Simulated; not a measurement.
# Sr2Ge2O6, PBE: a self-consistent calculation at fixed positions

Program: an electronic-structure code (development build), plane waves with its own PAW datasets. The cell is strained, with displaced atoms. It was generated, and needn't be a real material.

## Input

Lengths are in Å, energies in eV and positions fractional. Keys for the starting density, mixing and convergence are left out.

```yaml
crystal:
  lattice:
    - [3.801182, -0.032767, -3.787378]
    - [0.015895, 3.760292, 0.048662]
    - [3.80891, 0.064556, 3.795106]
  atoms:
    - { symbol: Sr, position: [0.990266, 0.010861, 0.997801] }
    - { symbol: Sr, position: [0.523854, 0.018699, 0.521014] }
    - { symbol: Ge, position: [0.001159, 0.52367, 0.541287] }
    - { symbol: Ge, position: [0.500207, 0.485935, 0.02332] }
    - { symbol: O, position: [0.251282, 0.464692, 0.764705] }
    - { symbol: O, position: [0.769339, 0.49773, 0.261596] }
    - { symbol: O, position: [0.997546, 0.005022, 0.504449] }
    - { symbol: O, position: [0.552943, 0.003311, 0.982371] }
    - { symbol: O, position: [0.250918, 0.522998, 0.251044] }
    - { symbol: O, position: [0.733643, 0.505272, 0.771975] }
kpoints:
  mp_grid: { grid: [4, 5, 4], shift: [0.5, 0.0, 0.5] }
magnetization:
  spin_polarized: false
scf:
  occupations: { method: fermi_dirac }
  lower_state_search: "off"
hamiltonian:
  pseudopotentials: { kind: paw }
  xc: pbe
basis:
  ecutwfc: 420
```

## Result

- Free energy: -19088.6336 eV per cell, -1908.8634 eV per atom (its zero depends on the PAW datasets)
- Energy extrapolated to zero smearing: -19088.6334 eV per cell
- Valence electrons: 84
- k-points at the start of the run: 40
- Spin: not polarised

Electrons near each atom are the smooth valence density's integral over a sphere (radii in Å: Sr 1.40, Ge 1.40, O 0.95). The spheres may overlap, only waves up to 11 Å⁻¹ are summed, and the values aren't ionic charges.

| Atom | Electrons |
|---|---|
| Sr 1 | 8.22 |
| Sr 2 | 8.18 |
| Ge 3 | 14.39 |
| Ge 4 | 14.57 |
| O 5 | 5.81 |
| O 6 | 5.77 |
| O 7 | 5.80 |
| O 8 | 5.82 |
| O 9 | 5.76 |
| O 10 | 5.84 |

Long-wave Fourier components of the smooth valence density, as its integral over the cell times exp(-iG·r), in electrons:

| h k l | d, Å | Re | Im |
|---|---|---|---|
| 0 0 1 | 5.376 | 1.17 | 3.07 |
| 1 0 0 | 5.366 | 0.41 | 3.37 |
| 1 0 1 | 3.805 | -19.2 | 3.08 |
| 1 0 -1 | 3.790 | -18.6 | -1.01 |
| 0 1 0 | 3.759 | -19.1 | -1.02 |
| 0 1 1 | 3.116 | 0.16 | -1.57 |
| 1 -1 0 | 3.097 | 0.68 | 0.12 |
| 1 1 0 | 3.061 | 0.09 | 4.97 |
| 0 1 -1 | 3.046 | -1.99 | -2.44 |
| 1 -1 -1 | 2.704 | 17.3 | 3.74 |
| 0 0 2 | 2.688 | 15.9 | -4.72 |
| 1 1 1 | 2.686 | 16.5 | -5.20 |
| 2 0 0 | 2.683 | 16.5 | -3.03 |
| 1 -1 1 | 2.663 | 17.3 | 0.28 |

This state isn't known to be the ground state.
